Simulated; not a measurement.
# Ag2Al2S4, r2SCAN: a self-consistent calculation at fixed positions

Program: an electronic-structure code (development build), plane waves with its own PAW datasets. The cell is a known structure type with other elements put in, then strained and with its atoms displaced. It was generated, and needn't be a real material.

## Input

Lengths are in Å, energies in eV and positions fractional. Keys for the starting density, mixing and convergence are left out.

```yaml
crystal:
  lattice:
    - [0.007071, 5.625508, -0.060026]
    - [5.718081, 0.007071, -0.008696]
    - [2.87109, 2.875059, -5.593716]
  atoms:
    - { symbol: Ag, position: [0.002222, 0.996854, 0.007466] }
    - { symbol: Ag, position: [0.758512, 0.250613, 0.513109] }
    - { symbol: Al, position: [0.495765, 0.500571, 0.994928] }
    - { symbol: Al, position: [0.245473, 0.752064, 0.498825] }
    - { symbol: S, position: [0.363807, 0.382429, 0.761141] }
    - { symbol: S, position: [0.593747, 0.119398, 0.262069] }
    - { symbol: S, position: [0.874268, 0.860721, 0.741419] }
    - { symbol: S, position: [0.150196, 0.626758, 0.250931] }
kpoints:
  mp_grid: { grid: [4, 4, 3], shift: [0.0, 0.5, 0.5] }
magnetization:
  spin_polarized: false
scf:
  occupations: { method: fermi_dirac }
  lower_state_search: "off"
hamiltonian:
  pseudopotentials: { kind: paw }
  xc: r2scan
basis:
  ecutwfc: 500
```

## Result

- Free energy: -19918.5765 eV per cell, -2489.8221 eV per atom (its zero depends on the PAW datasets)
- Energy extrapolated to zero smearing: -19918.5765 eV per cell
- Valence electrons: 68
- k-points at the start of the run: 24
- Spin: not polarised

Electrons near each atom are the smooth valence density's integral over a sphere (radii in Å: Ag 1.40, Al 1.40, S 1.32). The spheres may overlap, only waves up to 11 Å⁻¹ are summed, and the values aren't ionic charges.

| Atom | Electrons |
|---|---|
| Ag 1 | 18.12 |
| Ag 2 | 18.14 |
| Al 3 | 2.04 |
| Al 4 | 2.11 |
| S 5 | 5.45 |
| S 6 | 5.41 |
| S 7 | 5.46 |
| S 8 | 5.47 |

Long-wave Fourier components of the smooth valence density, as the integral over the cell of the density times exp(-iG·r), in electrons:

| h k l | d, Å | Re | Im |
|---|---|---|---|
| 0 0 1 | 5.558 | -0.28 | 0.61 |
| 0 1 1 | 5.091 | 15.2 | 13.4 |
| 0 1 0 | 5.079 | 14.4 | -13.8 |
| 1 0 1 | 5.062 | 11.4 | -14.9 |
| 1 0 0 | 4.976 | 14.7 | 13.0 |
| 1 1 1 | 4.015 | 0.07 | 1.05 |
| 1 -1 0 | 4.005 | 0.06 | 0.28 |
| 1 1 2 | 3.282 | 27.5 | -16.2 |
| 1 -1 1 | 3.270 | 27.9 | 9.34 |
| 1 -1 -1 | 3.229 | 28.1 | -11.1 |
| 1 1 0 | 3.228 | 27.1 | 11.1 |
| 1 0 2 | 3.125 | 16.2 | 10.9 |
| 0 1 2 | 3.114 | 11.4 | -14.0 |
| 0 1 -1 | 3.105 | 11.3 | 13.7 |

This state isn't known to be the ground state.
